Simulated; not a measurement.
# Ga2CaAl2Ni, r2SCAN: a self-consistent calculation at fixed positions

Program: an electronic-structure code (development build), plane waves with its own PAW datasets. The cell is a crystal's, with a point defect. It was generated, and needn't be a real material.

## Input

Lengths are in Å, energies in eV and positions fractional. Keys for the starting density, mixing and convergence are left out.

```yaml
crystal:
  lattice:
    - [-0.000173, 4.409145, 0.000231]
    - [4.408309, -0.000173, -0.000462]
    - [2.204663, 2.204189, -5.675492]
  atoms:
    - { symbol: Ga, position: [0.371728, 0.403636, 0.227597] }
    - { symbol: Ga, position: [0.584053, 0.580251, 0.791798] }
    - { symbol: Ca, position: [0.963516, 0.970705, 0.015393] }
    - { symbol: Al, position: [0.786816, 0.268138, 0.470814] }
    - { symbol: Al, position: [0.2786, 0.735598, 0.503221] }
    - { symbol: Ni, position: [0.273351, 0.251824, 0.587444] }
kpoints:
  mp_grid: { grid: [5, 5, 3], shift: [0.0, 0.0, 0.0] }
magnetization:
  spin_polarized: false
scf:
  occupations: { method: fermi_dirac }
  lower_state_search: "off"
hamiltonian:
  pseudopotentials: { kind: paw }
  xc: r2scan
basis:
  ecutwfc: 500
```

## Result

- Free energy: -16328.4179 eV per cell, -2721.4030 eV per atom (its zero depends on the PAW datasets)
- Energy extrapolated to zero smearing: -16328.3887 eV per cell
- Valence electrons: 60
- k-points at the start of the run: 38
- Spin: not polarised

Electrons near each atom are the smooth valence density's integral over a sphere (radii in Å: Ga 1.40, Ca 1.40, Al 1.40, Ni 1.38). The spheres may overlap, only waves up to 11 Å⁻¹ are summed, and the values aren't ionic charges.

| Atom | Electrons |
|---|---|
| Ga 1 | 12.56 |
| Ga 2 | 12.05 |
| Ca 3 | 8.48 |
| Al 4 | 2.36 |
| Al 5 | 2.54 |
| Ni 6 | 18.48 |

Long-wave Fourier components of the smooth valence density, as its integral over the cell times exp(-iG·r), in electrons:

| h k l | d, Å | Re | Im |
|---|---|---|---|
| 0 0 1 | 5.675 | -5.25 | 7.32 |
| 1 0 0 | 4.110 | -11.8 | -16.1 |
| 1 0 1 | 4.110 | 1.00 | 11.5 |
| 0 1 1 | 4.110 | 0.73 | 13.9 |
| 0 1 0 | 4.109 | -11.5 | -15.1 |
| 1 -1 0 | 3.118 | 36.9 | 0.28 |
| 1 1 1 | 3.117 | 33.1 | -4.83 |
| 1 0 -1 | 2.872 | 7.63 | 15.7 |
| 0 1 2 | 2.871 | 3.63 | -6.73 |
| 1 0 2 | 2.871 | 1.00 | -3.94 |
| 0 1 -1 | 2.871 | 4.65 | 13.7 |
| 0 0 2 | 2.838 | -4.15 | -10.9 |
| 1 -1 -1 | 2.733 | -4.82 | -4.47 |
| 1 1 2 | 2.732 | 2.53 | 13.6 |

This state isn't known to be the ground state.
